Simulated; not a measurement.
# Sn2Lu2Cu2Hg, PBE: a self-consistent calculation at fixed positions

Program: an electronic-structure code (development build), plane waves with its own PAW datasets. The cell is a crystal's, with a point defect. It was generated, and needn't be a real material.

## Input

Lengths are in Å, energies in eV and positions fractional. Keys for the starting density, mixing and convergence are left out.

```yaml
crystal:
  lattice:
    - [4.777535, -0.01199, 0.000988]
    - [-2.399151, 4.12979, 0.001279]
    - [0.001541, 0.003194, 7.44431]
  atoms:
    - { symbol: Sn, position: [0.323289, 0.683321, 0.304955] }
    - { symbol: Sn, position: [0.696622, 0.381209, 0.75861] }
    - { symbol: Lu, position: [0.957908, 0.9707, 0.009926] }
    - { symbol: Lu, position: [6.4e-05, 0.009902, 0.495886] }
    - { symbol: Cu, position: [0.312146, 0.630595, 0.703608] }
    - { symbol: Cu, position: [0.650403, 0.310164, 0.187831] }
    - { symbol: Hg, position: [0.359027, 0.743489, 0.982269] }
kpoints:
  mp_grid: { grid: [4, 5, 3], shift: [0.0, 0.0, 0.5] }
magnetization:
  spin_polarized: false
scf:
  occupations: { method: fermi_dirac }
  lower_state_search: "off"
hamiltonian:
  pseudopotentials: { kind: paw }
  xc: pbe
basis:
  ecutwfc: 420
```

## Result

- Free energy: -68575.3339 eV per cell, -9796.4763 eV per atom (its zero depends on the PAW datasets)
- Energy extrapolated to zero smearing: -68575.2899 eV per cell
- Valence electrons: 136
- k-points at the start of the run: 31
- Spin: not polarised

Electrons near each atom are the smooth valence density's integral over a sphere (radii in Å: Sn 1.40, Lu 1.40, Cu 1.40, Hg 1.40). The spheres may overlap, only waves up to 11 Å⁻¹ are summed, and the values aren't ionic charges.

| Atom | Electrons |
|---|---|
| Sn 1 | 12.52 |
| Sn 2 | 12.35 |
| Lu 3 | 23.08 |
| Lu 4 | 22.80 |
| Cu 5 | 19.06 |
| Cu 6 | 18.40 |
| Hg 7 | 19.33 |

Long-wave Fourier components of the smooth valence density, as its integral over the cell times exp(-iG·r), in electrons:

| h k l | d, Å | Re | Im |
|---|---|---|---|
| 0 0 1 | 7.444 | 16.3 | 1.31 |
| 1 -1 0 | 4.143 | 2.17 | 12.6 |
| 1 0 0 | 4.125 | 5.83 | -7.98 |
| 0 1 0 | 4.124 | 10.1 | 16.9 |
| 0 0 2 | 3.722 | 10.7 | -10.9 |
| 1 -1 -1 | 3.620 | 1.27 | -2.89 |
| 1 -1 1 | 3.620 | -21.5 | -1.73 |
| 1 0 1 | 3.609 | 0.23 | 7.36 |
| 0 1 1 | 3.609 | -10.4 | -3.20 |
| 1 0 -1 | 3.607 | -20.5 | 5.37 |
| 0 1 -1 | 3.606 | 12.4 | 16.6 |
| 1 -1 -2 | 2.769 | 46.7 | 7.91 |
| 1 -1 2 | 2.769 | 34.9 | 12.0 |
| 1 0 2 | 2.764 | 46.9 | -0.03 |

This state isn't known to be the ground state.
